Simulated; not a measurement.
# Rh2O4, PBE +U: a self-consistent calculation at fixed positions

Program: an electronic-structure code (development build), plane waves with its own PAW datasets. The cell is a known structure type with other elements put in, at an estimated volume. It was generated, and needn't be a real material.

## Input

Lengths are in Å, energies in eV and positions fractional. Keys for the starting density, mixing and convergence are left out.

```yaml
crystal:
  lattice:
    - [4.57613671, 0.0, 0.0]
    - [0.0, 4.57613671, 0.0]
    - [0.0, 0.0, 3.00813114]
  atoms:
    - { symbol: Rh, position: [0.0, 0.0, 0.0], spin: 5.0 }
    - { symbol: Rh, position: [0.5, 0.5, 0.5], spin: -5.0 }
    - { symbol: O, position: [0.304, 0.304, 0.0] }
    - { symbol: O, position: [0.696, 0.696, 0.0] }
    - { symbol: O, position: [0.804, 0.196, 0.5] }
    - { symbol: O, position: [0.196, 0.804, 0.5] }
kpoints:
  mp_grid: { grid: [4, 4, 6], shift: [0.5, 0.5, 0.5] }
magnetization:
  spin_polarized: true
scf:
  occupations: { method: fermi_dirac, width: 0.0165 }
hamiltonian:
  pseudopotentials: { kind: paw }
  xc: pbe
  hubbard:
    projectors: all-electron-ortho-atomic
    sites: [{ species: Rh, l: d, u_eff: 2.83 }]
basis:
  ecutwfc: 420
```

## Result

- Free energy: -15066.1602 eV per cell, -2511.0267 eV per atom (its zero depends on the PAW datasets)
- Energy extrapolated to zero smearing: -15066.1590 eV per cell
- Valence electrons: 58
- k-points at the start of the run: 18
- Spin: collinear
- Total spin moment of the cell: about -1.2 μB

Electrons near each atom are the smooth valence density's integral over a sphere (radii in Å: Rh 1.40, O 0.95). The spheres may overlap, only waves up to 11 Å⁻¹ are summed, and the values aren't ionic charges. The spin moments are the program's own, from other spheres that don't overlap.

| Atom | Electrons | Spin moment, μB |
|---|---|---|
| Rh 1 | 17.00 | -0.24 |
| Rh 2 | 17.00 | -0.24 |
| O 3 | 5.70 | -0.14 |
| O 4 | 5.70 | -0.14 |
| O 5 | 5.70 | -0.14 |
| O 6 | 5.70 | -0.14 |

Long-wave Fourier components of the smooth valence density, as its integral over the cell times exp(-iG·r), in electrons:

| h k l | d, Å | Re | Im |
|---|---|---|---|
| 1 1 0 | 3.236 | 24.2 | 0.00 |
| 1 -1 0 | 3.236 | 24.2 | 0.00 |
| 0 1 1 | 2.514 | 12.7 | 0.00 |
| 0 1 -1 | 2.514 | 12.7 | 0.00 |
| 1 0 1 | 2.514 | 12.7 | 0.00 |
| 1 0 -1 | 2.514 | 12.7 | 0.00 |
| 0 2 0 | 2.288 | 5.20 | 0.00 |
| 2 0 0 | 2.288 | 5.20 | 0.00 |
| 1 1 1 | 2.203 | -11.9 | 0.00 |
| 1 1 -1 | 2.203 | -11.9 | 0.00 |
| 1 -1 1 | 2.203 | 11.9 | 0.00 |
| 1 -1 -1 | 2.203 | 11.9 | 0.00 |
| 1 2 0 | 2.046 | 7.33 | 0.00 |
| 1 -2 0 | 2.046 | -7.33 | 0.00 |

This state isn't known to be the ground state.
